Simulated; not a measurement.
# TaBaGeH, r2SCAN: a self-consistent calculation at fixed positions

Program: an electronic-structure code (development build), plane waves with its own PAW datasets. The cell is a known structure type with other elements put in, then strained and with its atoms displaced. It was generated, and needn't be a real material.

## Input

Lengths are in Å, energies in eV and positions fractional. Keys for the starting density, mixing and convergence are left out.

```yaml
crystal:
  lattice:
    - [2.215812, 3.885013, -0.064993]
    - [-2.309009, 3.938821, 0.058874]
    - [-0.149142, -0.004254, 5.218923]
  atoms:
    - { symbol: Ta, position: [0.66645, 0.669841, 0.548407] }
    - { symbol: Ba, position: [0.007628, 0.005907, 0.995849] }
    - { symbol: Ge, position: [0.32687, 0.335063, 0.4367] }
    - { symbol: H, position: [0.674507, 0.660367, 0.878619] }
kpoints:
  mp_grid: { grid: [5, 5, 4], shift: [0.5, 0.5, 0.5] }
magnetization:
  spin_polarized: false
scf:
  occupations: { method: gaussian, width: 0.129 }
  lower_state_search: "off"
hamiltonian:
  pseudopotentials: { kind: paw }
  xc: r2scan
basis:
  ecutwfc: 500
```

## Result

- Free energy: -20227.3779 eV per cell, -5056.8445 eV per atom (its zero depends on the PAW datasets)
- Energy extrapolated to zero smearing: -20227.3584 eV per cell
- Valence electrons: 38
- k-points at the start of the run: 50
- Spin: not polarised

Electrons near each atom are the smooth valence density's integral over a sphere (radii in Å: Ta 1.40, Ba 1.40, Ge 1.40, H 0.66). The spheres may overlap, only waves up to 11 Å⁻¹ are summed, and the values aren't ionic charges.

| Atom | Electrons |
|---|---|
| Ta 1 | 11.14 |
| Ba 2 | 7.39 |
| Ge 3 | 13.08 |
| H 4 | 0.75 |

Long-wave Fourier components of the smooth valence density, as its integral over the cell times exp(-iG·r), in electrons:

| h k l | d, Å | Re | Im |
|---|---|---|---|
| 0 0 1 | 5.213 | -13.6 | -0.90 |
| 0 1 0 | 3.954 | -5.10 | -1.63 |
| 1 1 0 | 3.911 | -5.56 | 1.08 |
| 1 0 0 | 3.873 | -4.70 | -2.07 |
| 0 1 1 | 3.225 | 5.85 | 3.26 |
| 1 0 -1 | 3.185 | 16.9 | 2.22 |
| 1 1 -1 | 3.132 | 6.06 | -3.81 |
| 1 1 1 | 3.125 | 17.0 | -2.27 |
| 0 1 -1 | 3.080 | 16.5 | 1.81 |
| 1 0 1 | 3.038 | 5.03 | 3.47 |
| 0 0 2 | 2.606 | 13.2 | 4.15 |
| 1 2 0 | 2.282 | 14.7 | -0.21 |
| 1 -1 0 | 2.259 | 14.5 | 0.44 |
| 2 1 0 | 2.235 | 14.3 | 0.24 |

This state isn't known to be the ground state.
